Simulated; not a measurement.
# PtI4, a composed functional: a self-consistent calculation at fixed positions

Program: an electronic-structure code (development build), plane waves with its own PAW datasets. The cell is a known structure type with other elements put in, at an estimated volume, with no exact symmetry. It was generated, and needn't be a real material.

## Input

Lengths are in Å, energies in eV and positions fractional. Keys for the starting density, mixing and convergence are left out.

```yaml
crystal:
  lattice:
    - [5.88135604, 0.04744095, 0.32931645]
    - [0.04744095, 5.9228393, 0.11548839]
    - [0.32931645, 0.11548839, 6.03174701]
  atoms:
    - { symbol: Pt, position: [0.002053, 0.004081, 0.995682] }
    - { symbol: I, position: [0.244943, 0.237863, 0.272423] }
    - { symbol: I, position: [0.761007, 0.719209, 0.253726] }
    - { symbol: I, position: [0.2668, 0.763901, 0.724771] }
    - { symbol: I, position: [0.765117, 0.239713, 0.755725] }
kpoints:
  mp_grid: { grid: [3, 3, 3], shift: [0.5, 0.5, 0.0] }
magnetization:
  spin_polarized: false
scf:
  occupations: { method: gaussian, width: 0.129 }
  lower_state_search: "off"
hamiltonian:
  pseudopotentials: { kind: paw }
  xc:
    exchange: { pbe: { weight: 1.0, kappa: 1.056, mu: 0.1062 } }
    correlation: lyp
basis:
  ecutwfc: 420
```

## Result

- Free energy: -41933.8659 eV per cell, -8386.7732 eV per atom (its zero depends on the PAW datasets)
- Energy extrapolated to zero smearing: -41933.8387 eV per cell
- Valence electrons: 86
- k-points at the start of the run: 14
- Spin: not polarised

Electrons near each atom are the smooth valence density's integral over a sphere (radii in Å: Pt 1.40, I 1.40). The spheres may overlap, only waves up to 11 Å⁻¹ are summed, and the values aren't ionic charges.

| Atom | Electrons |
|---|---|
| Pt 1 | 16.93 |
| I 2 | 14.97 |
| I 3 | 15.00 |
| I 4 | 15.00 |
| I 5 | 15.04 |

Long-wave Fourier components of the smooth valence density, as its integral over the cell times exp(-iG·r), in electrons:

| h k l | d, Å | Re | Im |
|---|---|---|---|
| 0 0 1 | 6.001 | 11.5 | 0.35 |
| 0 1 0 | 5.919 | 16.1 | -0.65 |
| 1 0 0 | 5.854 | 16.8 | -0.24 |
| 1 0 1 | 4.441 | 14.0 | 2.83 |
| 0 1 1 | 4.295 | 13.5 | 2.47 |
| 1 1 0 | 4.189 | 13.4 | -6.24 |
| 0 1 -1 | 4.138 | 13.1 | -5.05 |
| 1 -1 0 | 4.136 | 13.2 | -1.39 |
| 1 0 -1 | 3.978 | 13.3 | 4.62 |
| 1 1 1 | 3.618 | 12.9 | 46.1 |
| 1 -1 1 | 3.490 | 6.32 | -43.8 |
| 1 -1 -1 | 3.326 | 16.6 | 42.9 |
| 1 1 -1 | 3.277 | 12.2 | -42.9 |
| 0 0 2 | 3.000 | -28.5 | 1.48 |

This state isn't known to be the ground state.
